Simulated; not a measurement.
# S18Cu9Sc9, PBE: a self-consistent calculation at fixed positions

Program: an electronic-structure code (development build), plane waves with its own PAW datasets. The cell is a slab in vacuum. It was generated, and needn't be a real material.

## Input

Lengths are in Å, energies in eV and positions fractional. Keys for the starting density, mixing and convergence are left out.

```yaml
crystal:
  lattice:
    - [3.8135, 0.0, 0.0]
    - [-1.950298, -3.320376, 0.0]
    - [0.0, 0.0, 65.708217]
  atoms:
    - { symbol: S, position: [0.644955, 0.344728, 0.042846] }
    - { symbol: S, position: [0.688425, 0.357753, 0.135572] }
    - { symbol: S, position: [0.609567, 0.296259, 0.233887] }
    - { symbol: S, position: [0.604974, 0.276599, 0.328551] }
    - { symbol: S, position: [0.644233, 0.307098, 0.422963] }
    - { symbol: S, position: [0.592756, 0.282103, 0.518802] }
    - { symbol: S, position: [0.667035, 0.300196, 0.613233] }
    - { symbol: S, position: [0.627706, 0.252972, 0.708194] }
    - { symbol: S, position: [0.557693, 0.252962, 0.806388] }
    - { symbol: S, position: [0.391193, 0.682956, 0.087169] }
    - { symbol: S, position: [0.294234, 0.706947, 0.182939] }
    - { symbol: S, position: [0.287464, 0.602472, 0.27967] }
    - { symbol: S, position: [0.302723, 0.63687, 0.372668] }
    - { symbol: S, position: [0.270719, 0.649245, 0.468743] }
    - { symbol: S, position: [0.280198, 0.631328, 0.565931] }
    - { symbol: S, position: [0.287257, 0.613123, 0.660426] }
    - { symbol: S, position: [0.251257, 0.650583, 0.757204] }
    - { symbol: S, position: [0.283126, 0.558142, 0.851856] }
    - { symbol: Cu, position: [0.589529, 0.249873, 0.007592] }
    - { symbol: Cu, position: [0.692804, 0.359762, 0.105259] }
    - { symbol: Cu, position: [0.656195, 0.359927, 0.19579] }
    - { symbol: Cu, position: [0.668501, 0.318457, 0.295503] }
    - { symbol: Cu, position: [0.642287, 0.296423, 0.389312] }
    - { symbol: Cu, position: [0.657825, 0.262043, 0.487149] }
    - { symbol: Cu, position: [0.657105, 0.328362, 0.583263] }
    - { symbol: Cu, position: [0.537717, 0.211287, 0.67329] }
    - { symbol: Cu, position: [0.612804, 0.30677, 0.770983] }
    - { symbol: Sc, position: [0.976141, 0.954009, 0.065911] }
    - { symbol: Sc, position: [0.973061, 0.936802, 0.161161] }
    - { symbol: Sc, position: [0.962591, 0.945773, 0.252077] }
    - { symbol: Sc, position: [0.978301, 0.989917, 0.346539] }
    - { symbol: Sc, position: [0.948977, 0.983145, 0.443857] }
    - { symbol: Sc, position: [0.869331, 0.905627, 0.54208] }
    - { symbol: Sc, position: [0.911789, 0.921329, 0.636273] }
    - { symbol: Sc, position: [0.92856, 0.947793, 0.730513] }
    - { symbol: Sc, position: [0.92846, 0.951141, 0.82598] }
kpoints:
  mp_grid: { grid: [6, 5, 1], shift: [0.5, 0.5, 0.0] }
magnetization:
  spin_polarized: false
scf:
  occupations: { method: gaussian, width: 0.0135 }
  lower_state_search: "off"
hamiltonian:
  pseudopotentials: { kind: paw }
  xc: pbe
basis:
  ecutwfc: 420
```

## Result

- Free energy: -95125.2246 eV per cell, -2642.3674 eV per atom (its zero depends on the PAW datasets)
- Energy extrapolated to zero smearing: -95125.2235 eV per cell
- Valence electrons: 378
- k-points at the start of the run: 15
- Spin: not polarised

Electrons near each atom are the smooth valence density's integral over a sphere (radii in Å: S 1.32, Cu 1.40, Sc 1.40). The spheres may overlap, only waves up to 11 Å⁻¹ are summed, and the values aren't ionic charges.

| Atom | Electrons |
|---|---|
| S 1 | 5.33 |
| S 2 | 5.55 |
| S 3 | 5.45 |
| S 4 | 5.57 |
| S 5 | 5.45 |
| S 6 | 5.47 |
| S 7 | 5.64 |
| S 8 | 5.37 |
| S 9 | 5.43 |
| S 10 | 5.48 |
| S 11 | 5.57 |
| S 12 | 5.37 |
| S 13 | 5.38 |
| S 14 | 5.39 |
| S 15 | 5.43 |
| S 16 | 5.52 |
| S 17 | 5.42 |
| S 18 | 5.09 |
| Cu 19 | 18.03 |
| Cu 20 | 18.79 |
| Cu 21 | 18.57 |
| Cu 22 | 18.62 |
| Cu 23 | 18.51 |
| Cu 24 | 18.63 |
| Cu 25 | 18.84 |
| Cu 26 | 18.70 |
| Cu 27 | 18.57 |
| Sc 28 | 9.56 |
| Sc 29 | 9.56 |
| Sc 30 | 9.49 |
| Sc 31 | 9.54 |
| Sc 32 | 9.44 |
| Sc 33 | 9.45 |
| Sc 34 | 9.44 |
| Sc 35 | 9.37 |
| Sc 36 | 9.48 |

Long-wave Fourier components of the smooth valence density, as its integral over the cell times exp(-iG·r), in electrons:

| h k l | d, Å | Re | Im |
|---|---|---|---|
| 0 0 1 | 65.708 | -52.5 | -28.7 |
| 0 0 2 | 32.854 | -29.6 | -47.0 |
| 0 0 3 | 21.903 | -2.00 | -41.4 |
| 0 0 4 | 16.427 | 8.47 | -28.4 |
| 0 0 5 | 13.142 | 17.3 | -7.96 |
| 0 0 6 | 10.951 | 12.7 | 4.22 |
| 0 0 7 | 9.387 | -1.53 | -3.02 |
| 0 0 8 | 8.213 | 0.26 | -4.63 |
| 0 0 9 | 7.301 | 9.11 | 4.69 |
| 0 0 10 | 6.571 | 29.8 | 48.8 |
| 0 0 11 | 5.973 | 16.6 | -69.2 |
| 0 0 12 | 5.476 | 32.3 | -19.6 |
| 0 0 13 | 5.054 | 5.50 | -2.23 |
| 0 0 14 | 4.693 | -5.16 | -4.80 |

This state isn't known to be the ground state.
